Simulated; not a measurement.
# Zn4Si2O8, LDA: a self-consistent calculation at fixed positions

Program: an electronic-structure code (development build), plane waves with its own PAW datasets. The cell is strained, with displaced atoms. It was generated, and needn't be a real material.

## Input

Lengths are in Å, energies in eV and positions fractional. Keys for the starting density, mixing and convergence are left out.

```yaml
crystal:
  lattice:
    - [-3.422938, 3.520025, 3.134645]
    - [3.492277, -3.463049, 3.148046]
    - [3.427075, 3.467186, -3.07288]
  atoms:
    - { symbol: Zn, position: [0.393097, 0.282781, 0.413161] }
    - { symbol: Zn, position: [0.712426, 0.110457, 0.095305] }
    - { symbol: Zn, position: [0.865334, 0.97052, 0.599244] }
    - { symbol: Zn, position: [0.025498, 0.624381, 0.90076] }
    - { symbol: Si, position: [0.506264, 0.519213, 0.005386] }
    - { symbol: Si, position: [0.262015, 0.768728, 0.504362] }
    - { symbol: O, position: [0.619488, 0.446495, 0.797589] }
    - { symbol: O, position: [0.558766, 0.353071, 0.161958] }
    - { symbol: O, position: [0.646808, 0.832508, 0.208386] }
    - { symbol: O, position: [0.168681, 0.351598, 0.801567] }
    - { symbol: O, position: [0.148509, 0.432569, 0.33098] }
    - { symbol: O, position: [0.190442, 0.875214, 0.312916] }
    - { symbol: O, position: [0.097136, 0.772752, 0.675757] }
    - { symbol: O, position: [0.584257, 0.892765, 0.714014] }
kpoints:
  mp_grid: { grid: [4, 4, 4], shift: [0.0, 0.0, 0.0] }
magnetization:
  spin_polarized: false
scf:
  occupations: { method: gaussian, width: 0.0124 }
  lower_state_search: "off"
hamiltonian:
  pseudopotentials: { kind: paw }
  xc: lda
basis:
  ecutwfc: 420
```

## Result

- Free energy: -18651.4182 eV per cell, -1332.2442 eV per atom (its zero depends on the PAW datasets)
- Energy extrapolated to zero smearing: -18651.4182 eV per cell
- Valence electrons: 104
- k-points at the start of the run: 36
- Spin: not polarised

Electrons near each atom are the smooth valence density's integral over a sphere (radii in Å: Zn 1.40, Si 1.40, O 0.95). The spheres may overlap, only waves up to 11 Å⁻¹ are summed, and the values aren't ionic charges.

| Atom | Electrons |
|---|---|
| Zn 1 | 11.85 |
| Zn 2 | 11.93 |
| Zn 3 | 11.98 |
| Zn 4 | 11.90 |
| Si 5 | 8.37 |
| Si 6 | 8.52 |
| O 7 | 5.90 |
| O 8 | 5.88 |
| O 9 | 5.93 |
| O 10 | 5.84 |
| O 11 | 5.80 |
| O 12 | 5.95 |
| O 13 | 5.91 |
| O 14 | 5.88 |

Long-wave Fourier components of the smooth valence density, as the integral over the cell of the density times exp(-iG·r), in electrons:

| h k l | d, Å | Re | Im |
|---|---|---|---|
| 0 0 1 | 4.918 | -1.13 | 1.73 |
| 1 -1 0 | 4.914 | 0.10 | 0.46 |
| 1 0 0 | 4.713 | -0.60 | 2.72 |
| 0 1 0 | 4.702 | 1.34 | -0.39 |
| 0 1 -1 | 4.630 | 1.85 | 2.59 |
| 1 0 -1 | 4.600 | 0.99 | -1.25 |
| 1 -1 1 | 3.493 | -16.1 | 0.33 |
| 1 -1 -1 | 3.459 | -15.3 | -0.43 |
| 1 1 -1 | 3.140 | -1.21 | 0.23 |
| 1 0 1 | 2.823 | -2.71 | 23.9 |
| 0 1 1 | 2.812 | -19.6 | -3.15 |
| 2 -1 0 | 2.799 | -23.1 | 2.95 |
| 1 -2 0 | 2.792 | -2.36 | 25.9 |
| 1 -2 1 | 2.785 | -24.2 | -1.15 |

This state isn't known to be the ground state.
